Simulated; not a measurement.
# S8Au4Cu4, a composed functional: a self-consistent calculation at fixed positions

Program: an electronic-structure code (development build), plane waves with its own PAW datasets. The cell is a known structure type with other elements put in, at an estimated volume. It was generated, and needn't be a real material.

## Input

Lengths are in Å, energies in eV and positions fractional. Keys for the starting density, mixing and convergence are left out.

```yaml
crystal:
  lattice:
    - [13.12018087, 0.0, 0.0]
    - [0.0, 3.88921326, 0.0]
    - [0.0, 0.0, 6.1317938]
  atoms:
    - { symbol: S, position: [0.2935, 0.25, 0.2308] }
    - { symbol: S, position: [0.2065, 0.75, 0.7308] }
    - { symbol: S, position: [0.7935, 0.25, 0.2692] }
    - { symbol: S, position: [0.7065, 0.75, 0.7692] }
    - { symbol: S, position: [0.4622, 0.25, 0.759] }
    - { symbol: S, position: [0.0378, 0.75, 0.259] }
    - { symbol: S, position: [0.9622, 0.25, 0.741] }
    - { symbol: S, position: [0.5378, 0.75, 0.241] }
    - { symbol: Au, position: [0.13466, 0.25, 0.49264] }
    - { symbol: Au, position: [0.36534, 0.75, 0.99264] }
    - { symbol: Au, position: [0.63466, 0.25, 0.00736] }
    - { symbol: Au, position: [0.86534, 0.75, 0.50736] }
    - { symbol: Cu, position: [0.4478, 0.25, 0.3885] }
    - { symbol: Cu, position: [0.0522, 0.75, 0.8885] }
    - { symbol: Cu, position: [0.9478, 0.25, 0.1115] }
    - { symbol: Cu, position: [0.5522, 0.75, 0.6115] }
kpoints:
  mp_grid: { grid: [2, 5, 3], shift: [0.0, 0.5, 0.5] }
magnetization:
  spin_polarized: false
scf:
  occupations: { method: gaussian, width: 0.0868 }
  lower_state_search: "off"
hamiltonian:
  pseudopotentials: { kind: paw }
  xc:
    exchange: { pbe: { weight: 1.0, kappa: 0.595, mu: 0.1175 } }
    correlation: pbesol
basis:
  ecutwfc: 420
```

## Result

- Free energy: -85376.5906 eV per cell, -5336.0369 eV per atom (its zero depends on the PAW datasets)
- Energy extrapolated to zero smearing: -85376.5686 eV per cell
- Valence electrons: 200
- k-points at the start of the run: 12
- Spin: not polarised

Electrons near each atom are the smooth valence density's integral over a sphere (radii in Å: S 1.32, Au 1.40, Cu 1.40). The spheres may overlap, only waves up to 11 Å⁻¹ are summed, and the values aren't ionic charges.

| Atom | Electrons |
|---|---|
| S 1 | 5.18 |
| S 2 | 5.18 |
| S 3 | 5.18 |
| S 4 | 5.18 |
| S 5 | 5.26 |
| S 6 | 5.26 |
| S 7 | 5.26 |
| S 8 | 5.26 |
| Au 9 | 17.67 |
| Au 10 | 17.67 |
| Au 11 | 17.67 |
| Au 12 | 17.67 |
| Cu 13 | 18.68 |
| Cu 14 | 18.68 |
| Cu 15 | 18.68 |
| Cu 16 | 18.68 |

Long-wave Fourier components of the smooth valence density, as its integral over the cell times exp(-iG·r), in electrons:

| h k l | d, Å | Re | Im |
|---|---|---|---|
| 2 0 0 | 6.560 | 48.7 | 0.00 |
| 1 0 1 | 5.555 | 5.60 | 0.00 |
| 1 0 -1 | 5.555 | 5.60 | 0.00 |
| 2 0 1 | 4.480 | 24.4 | 0.00 |
| 2 0 -1 | 4.480 | -24.4 | 0.00 |
| 3 0 1 | 3.561 | 70.4 | 0.00 |
| 3 0 -1 | 3.561 | 70.4 | 0.00 |
| 2 1 0 | 3.345 | -1.59 | 0.00 |
| 2 -1 0 | 3.345 | 1.59 | 0.00 |
| 0 1 1 | 3.284 | -41.0 | 0.00 |
| 0 1 -1 | 3.284 | 41.0 | 0.00 |
| 4 0 0 | 3.280 | -21.0 | 0.00 |
| 1 1 1 | 3.186 | 49.8 | 0.00 |
| 1 1 -1 | 3.186 | 49.8 | 0.00 |

This state isn't known to be the ground state.
